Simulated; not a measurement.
# La4Al4O12, r2SCAN: a self-consistent calculation at fixed positions

Program: an electronic-structure code (development build), plane waves with its own PAW datasets. The cell is disordered. It was generated, and needn't be a real material.

## Input

Lengths are in Å, energies in eV and positions fractional. Keys for the starting density, mixing and convergence are left out.

```yaml
crystal:
  lattice:
    - [6.525102, -0.92787, -0.110066]
    - [-0.327202, 5.368807, -0.004412]
    - [0.92223, -0.41724, 6.323629]
  atoms:
    - { symbol: La, position: [0.222648, 0.856288, 0.613254] }
    - { symbol: La, position: [0.142504, 0.868008, 0.123489] }
    - { symbol: La, position: [0.891888, 0.344646, 0.61235] }
    - { symbol: La, position: [0.671455, 0.695318, 0.971206] }
    - { symbol: Al, position: [0.67011, 0.200576, 0.023505] }
    - { symbol: Al, position: [0.451987, 0.173178, 0.320439] }
    - { symbol: Al, position: [0.492207, 0.528941, 0.517698] }
    - { symbol: Al, position: [0.625849, 0.947278, 0.476646] }
    - { symbol: O, position: [0.340435, 0.553263, 0.818568] }
    - { symbol: O, position: [0.880833, 0.928937, 0.696588] }
    - { symbol: O, position: [0.238006, 0.30645, 0.665492] }
    - { symbol: O, position: [0.43347, 0.773514, 0.274459] }
    - { symbol: O, position: [0.755374, 0.708916, 0.57398] }
    - { symbol: O, position: [0.370877, 0.290555, 0.081904] }
    - { symbol: O, position: [0.735544, 0.686153, 0.329964] }
    - { symbol: O, position: [0.993525, 0.101098, 0.894332] }
    - { symbol: O, position: [0.278001, 0.196628, 0.873673] }
    - { symbol: O, position: [0.501738, 0.244377, 0.674125] }
    - { symbol: O, position: [0.897366, 0.511822, 0.272367] }
    - { symbol: O, position: [0.91195, 0.918883, 0.443441] }
kpoints:
  mp_grid: { grid: [3, 4, 3], shift: [0.0, 0.0, 0.5] }
magnetization:
  spin_polarized: false
scf:
  occupations: { method: fermi_dirac, width: 0.0124 }
  lower_state_search: "off"
hamiltonian:
  pseudopotentials: { kind: paw }
  xc: r2scan
basis:
  ecutwfc: 500
```

## Result

- Free energy: -34005.1538 eV per cell, -1700.2577 eV per atom (its zero depends on the PAW datasets)
- Energy extrapolated to zero smearing: -34005.1506 eV per cell
- Valence electrons: 128
- k-points at the start of the run: 19
- Spin: not polarised

Electrons near each atom are the smooth valence density's integral over a sphere (radii in Å: La 1.40, Al 1.40, O 0.95). The spheres may overlap, only waves up to 11 Å⁻¹ are summed, and the values aren't ionic charges.

| Atom | Electrons |
|---|---|
| La 1 | 8.73 |
| La 2 | 8.47 |
| La 3 | 8.61 |
| La 4 | 8.59 |
| Al 5 | 2.49 |
| Al 6 | 3.31 |
| Al 7 | 3.75 |
| Al 8 | 4.04 |
| O 9 | 5.71 |
| O 10 | 5.92 |
| O 11 | 5.82 |
| O 12 | 5.80 |
| O 13 | 6.16 |
| O 14 | 5.77 |
| O 15 | 5.99 |
| O 16 | 5.68 |
| O 17 | 5.76 |
| O 18 | 5.77 |
| O 19 | 5.66 |
| O 20 | 5.98 |

Long-wave Fourier components of the smooth valence density, as the integral over the cell of the density times exp(-iG·r), in electrons:

| h k l | d, Å | Re | Im |
|---|---|---|---|
| 1 0 0 | 6.408 | 3.10 | -0.24 |
| 0 0 1 | 6.338 | -7.67 | 13.8 |
| 0 1 0 | 5.263 | 3.82 | 8.62 |
| 1 0 1 | 4.812 | 1.18 | -9.62 |
| 1 -1 0 | 4.517 | 25.9 | -8.68 |
| 1 0 -1 | 4.252 | -14.0 | -14.9 |
| 0 1 -1 | 4.150 | -17.3 | -9.73 |
| 0 1 1 | 3.955 | 16.6 | -4.20 |
| 1 -1 1 | 3.925 | -0.55 | 12.2 |
| 1 1 0 | 3.730 | -4.36 | -3.15 |
| 1 -1 -1 | 3.473 | 12.9 | -9.58 |
| 1 1 1 | 3.268 | -6.37 | 3.35 |
| 2 0 0 | 3.204 | -9.74 | 19.6 |
| 0 0 2 | 3.169 | -6.05 | -7.35 |

This state isn't known to be the ground state.
